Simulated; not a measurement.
# Au2Tl2Cl8, PBE: a self-consistent calculation at fixed positions

Program: an electronic-structure code (development build), plane waves with its own PAW datasets. The cell is a slab in vacuum. It was generated, and needn't be a real material.

## Input

Lengths are in Å, energies in eV and positions fractional. Keys for the starting density, mixing and convergence are left out.

```yaml
crystal:
  lattice:
    - [9.913273, 0.0, 0.0]
    - [1.327152, -6.825908, 0.0]
    - [0.0, 0.0, 14.654944]
  atoms:
    - { symbol: Au, position: [0.567312, 0.234021, 0.267372] }
    - { symbol: Au, position: [0.991897, 0.426751, 0.094975] }
    - { symbol: Tl, position: [0.732414, 0.991945, 0.008733] }
    - { symbol: Tl, position: [0.250439, 0.833168, 0.176931] }
    - { symbol: Cl, position: [0.597841, 0.933515, 0.205227] }
    - { symbol: Cl, position: [0.95366, 0.716916, 0.140603] }
    - { symbol: Cl, position: [0.468945, 0.493631, 0.348753] }
    - { symbol: Cl, position: [0.062604, 0.098142, 0.043886] }
    - { symbol: Cl, position: [0.673028, 0.374084, 0.185745] }
    - { symbol: Cl, position: [0.895307, 0.116004, 0.348608] }
    - { symbol: Cl, position: [0.387769, 0.418895, 0.01099] }
    - { symbol: Cl, position: [0.173833, 0.32081, 0.214083] }
kpoints:
  mp_grid: { grid: [2, 3, 1], shift: [0.5, 0.5, 0.0] }
magnetization:
  spin_polarized: false
scf:
  occupations: { method: fermi_dirac, width: 0.0278 }
  lower_state_search: "off"
hamiltonian:
  pseudopotentials: { kind: paw }
  xc: pbe
basis:
  ecutwfc: 420
```

## Result

- Free energy: -57823.1343 eV per cell, -4818.5945 eV per atom (its zero depends on the PAW datasets)
- Energy extrapolated to zero smearing: -57823.0848 eV per cell
- Valence electrons: 120
- k-points at the start of the run: 3
- Spin: not polarised

Electrons near each atom are the smooth valence density's integral over a sphere (radii in Å: Au 1.40, Tl 1.40, Cl 1.28). The spheres may overlap, only waves up to 11 Å⁻¹ are summed, and the values aren't ionic charges.

| Atom | Electrons |
|---|---|
| Au 1 | 18.30 |
| Au 2 | 17.95 |
| Tl 3 | 11.05 |
| Tl 4 | 11.07 |
| Cl 5 | 6.24 |
| Cl 6 | 6.41 |
| Cl 7 | 6.22 |
| Cl 8 | 6.19 |
| Cl 9 | 6.60 |
| Cl 10 | 5.98 |
| Cl 11 | 6.02 |
| Cl 12 | 6.06 |

Long-wave Fourier components of the smooth valence density, as the integral over the cell of the density times exp(-iG·r), in electrons:

| h k l | d, Å | Re | Im |
|---|---|---|---|
| 0 0 1 | 14.655 | 47.1 | -78.9 |
| 1 0 0 | 9.731 | 1.11 | 9.58 |
| 1 0 1 | 8.107 | 22.1 | 6.76 |
| 1 0 -1 | 8.107 | 14.3 | -4.77 |
| 0 0 2 | 7.327 | -14.9 | -31.5 |
| 0 1 0 | 6.826 | -1.66 | -26.8 |
| 0 1 1 | 6.188 | -19.7 | 1.59 |
| 0 1 -1 | 6.188 | 18.4 | -5.68 |
| 1 1 0 | 6.169 | 6.53 | 18.9 |
| 1 0 2 | 5.854 | 15.2 | -21.7 |
| 1 0 -2 | 5.854 | 29.3 | 25.4 |
| 1 1 1 | 5.686 | -4.27 | -4.38 |
| 1 1 -1 | 5.686 | -23.8 | 10.1 |
| 1 -1 0 | 5.146 | -14.6 | 4.91 |

This state isn't known to be the ground state.
